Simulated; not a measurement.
# O4ClGdBi2, PBE: a self-consistent calculation at fixed positions

Program: an electronic-structure code (development build), plane waves with its own PAW datasets. The cell is a crystal's, with a point defect. It was generated, and needn't be a real material.

## Input

Lengths are in Å, energies in eV and positions fractional. Keys for the starting density, mixing and convergence are left out.

```yaml
crystal:
  lattice:
    - [3.722921, 0.000582, -0.019945]
    - [0.000582, 3.825666, -0.041952]
    - [-0.046957, -0.098769, 8.891628]
  atoms:
    - { symbol: O, position: [0.49784, 0.988815, 0.838226] }
    - { symbol: O, position: [0.005088, 0.510836, 0.849407] }
    - { symbol: O, position: [0.504326, 0.997868, 0.157773] }
    - { symbol: O, position: [0.985366, 0.480576, 0.148593] }
    - { symbol: Cl, position: [0.980578, 0.996201, 0.495899] }
    - { symbol: Gd, position: [0.002304, 0.010393, 0.995984] }
    - { symbol: Bi, position: [0.494706, 0.4722, 0.730952] }
    - { symbol: Bi, position: [0.497417, 0.530492, 0.270984] }
kpoints:
  mp_grid: { grid: [5, 5, 2], shift: [0.0, 0.0, 0.0] }
magnetization:
  spin_polarized: false
scf:
  occupations: { method: fermi_dirac }
  lower_state_search: "off"
hamiltonian:
  pseudopotentials: { kind: paw }
  xc: pbe
basis:
  ecutwfc: 420
```

## Result

- Free energy: -37471.9829 eV per cell, -4683.9979 eV per atom (its zero depends on the PAW datasets)
- Energy extrapolated to zero smearing: -37471.6460 eV per cell
- Valence electrons: 79
- k-points at the start of the run: 26
- Spin: not polarised

Electrons near each atom are the smooth valence density's integral over a sphere (radii in Å: O 0.95, Cl 1.28, Gd 1.40, Bi 1.40). The spheres may overlap, only waves up to 11 Å⁻¹ are summed, and the values aren't ionic charges.

| Atom | Electrons |
|---|---|
| O 1 | 5.78 |
| O 2 | 5.78 |
| O 3 | 5.76 |
| O 4 | 5.76 |
| Cl 5 | 6.20 |
| Gd 6 | 16.06 |
| Bi 7 | 12.95 |
| Bi 8 | 12.91 |

Long-wave Fourier components of the smooth valence density, as its integral over the cell times exp(-iG·r), in electrons:

| h k l | d, Å | Re | Im |
|---|---|---|---|
| 0 0 1 | 8.890 | 19.8 | 0.38 |
| 0 0 2 | 4.445 | -9.66 | 1.03 |
| 0 1 0 | 3.825 | -1.75 | -0.40 |
| 1 0 0 | 3.723 | -2.09 | 0.28 |
| 0 1 -1 | 3.542 | 7.22 | -1.01 |
| 0 1 1 | 3.486 | 11.7 | -0.69 |
| 1 0 -1 | 3.447 | 9.65 | -0.57 |
| 1 0 1 | 3.421 | 11.2 | -0.24 |
| 0 0 3 | 2.963 | -4.70 | -0.09 |
| 0 1 -2 | 2.931 | 28.9 | -1.23 |
| 1 0 -2 | 2.869 | 28.3 | -0.06 |
| 0 1 2 | 2.868 | 24.9 | -0.35 |
| 1 0 2 | 2.839 | 29.3 | 1.09 |
| 1 1 0 | 2.668 | 9.25 | -0.87 |

This state isn't known to be the ground state.
